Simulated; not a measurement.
# F6CrHg, r2SCAN +U: a self-consistent calculation at fixed positions

Program: an electronic-structure code (development build), plane waves with its own PAW datasets. The cell is a slab in vacuum. It was generated, and needn't be a real material.

## Input

Lengths are in Å, energies in eV and positions fractional. Keys for the starting density, mixing and convergence are left out.

```yaml
crystal:
  lattice:
    - [5.792989, 0.0, 0.0]
    - [-2.357628, -8.854392, 0.0]
    - [0.0, 0.0, 18.88576073]
  atoms:
    - { symbol: F, position: [0.259672, 0.007853, 0.48711951] }
    - { symbol: F, position: [0.307375, 0.666847, 0.50052613] }
    - { symbol: F, position: [0.294796, 0.344878, 0.4991867] }
    - { symbol: F, position: [0.828447, 0.667052, 0.46256016] }
    - { symbol: F, position: [0.879267, 0.99574, 0.48134843] }
    - { symbol: F, position: [0.78009, 0.300139, 0.45007454] }
    - { symbol: Cr, position: [0.044861, 0.850393, 0.49145905], spin: 3.0 }
    - { symbol: Hg, position: [0.653863, 0.128017, 0.54992546] }
kpoints:
  mp_grid: { grid: [3, 2, 1], shift: [0.0, 0.0, 0.0] }
magnetization:
  spin_polarized: true
scf:
  occupations: { method: fermi_dirac }
hamiltonian:
  pseudopotentials: { kind: paw }
  xc: r2scan
  hubbard:
    projectors: all-electron-ortho-atomic
    sites: [{ species: Cr, l: d, u_eff: 6.2 }]
efield:
  axis: 3
  dipole_correction: true
basis:
  ecutwfc: 500
```

## Result

- Free energy: -22055.6522 eV per cell, -2756.9565 eV per atom (its zero depends on the PAW datasets)
- Energy extrapolated to zero smearing: -22055.5842 eV per cell
- Valence electrons: 76
- k-points at the start of the run: 4
- Spin: collinear
- Total spin moment of the cell: about 4.0 μB

Electrons near each atom are the smooth valence density's integral over a sphere (radii in Å: F 0.96, Cr 1.40, Hg 1.40). The spheres may overlap, only waves up to 11 Å⁻¹ are summed, and the values aren't ionic charges. The spin moments are the program's own, from other spheres that don't overlap.

| Atom | Electrons | Spin moment, μB |
|---|---|---|
| F 1 | 6.83 | -0.04 |
| F 2 | 6.47 | -0.49 |
| F 3 | 6.30 | 0.90 |
| F 4 | 6.65 | -0.14 |
| F 5 | 6.73 | -0.04 |
| F 6 | 6.45 | 0.48 |
| Cr 7 | 14.12 | 2.19 |
| Hg 8 | 18.25 | 0.02 |

Eigenvalues of the Hubbard occupation matrices (spin up; spin down):

- Cr 7 3d: 0.24 0.32 0.95 0.97 0.97; 0.03 0.04 0.09 0.11 0.21

Long-wave Fourier components of the smooth valence density, as its integral over the cell times exp(-iG·r), in electrons:

| h k l | d, Å | Re | Im |
|---|---|---|---|
| 0 0 1 | 18.886 | -73.7 | -0.06 |
| 0 0 2 | 9.443 | 67.2 | 0.52 |
| 0 1 0 | 8.854 | 21.1 | -3.49 |
| 0 1 1 | 8.017 | -16.5 | 6.25 |
| 0 1 -1 | 8.017 | -24.3 | -0.98 |
| 0 1 2 | 6.459 | 11.1 | -6.78 |
| 0 1 -2 | 6.459 | 25.6 | 6.23 |
| 0 0 3 | 6.295 | -57.6 | -1.62 |
| 1 0 0 | 5.598 | 6.14 | 8.63 |
| 1 -1 0 | 5.401 | -8.80 | -9.52 |
| 1 0 1 | 5.367 | -7.46 | -12.5 |
| 1 0 -1 | 5.367 | -5.34 | -2.17 |
| 1 -1 1 | 5.193 | 4.71 | 4.66 |
| 1 -1 -1 | 5.193 | 10.7 | 14.1 |

This state isn't known to be the ground state.
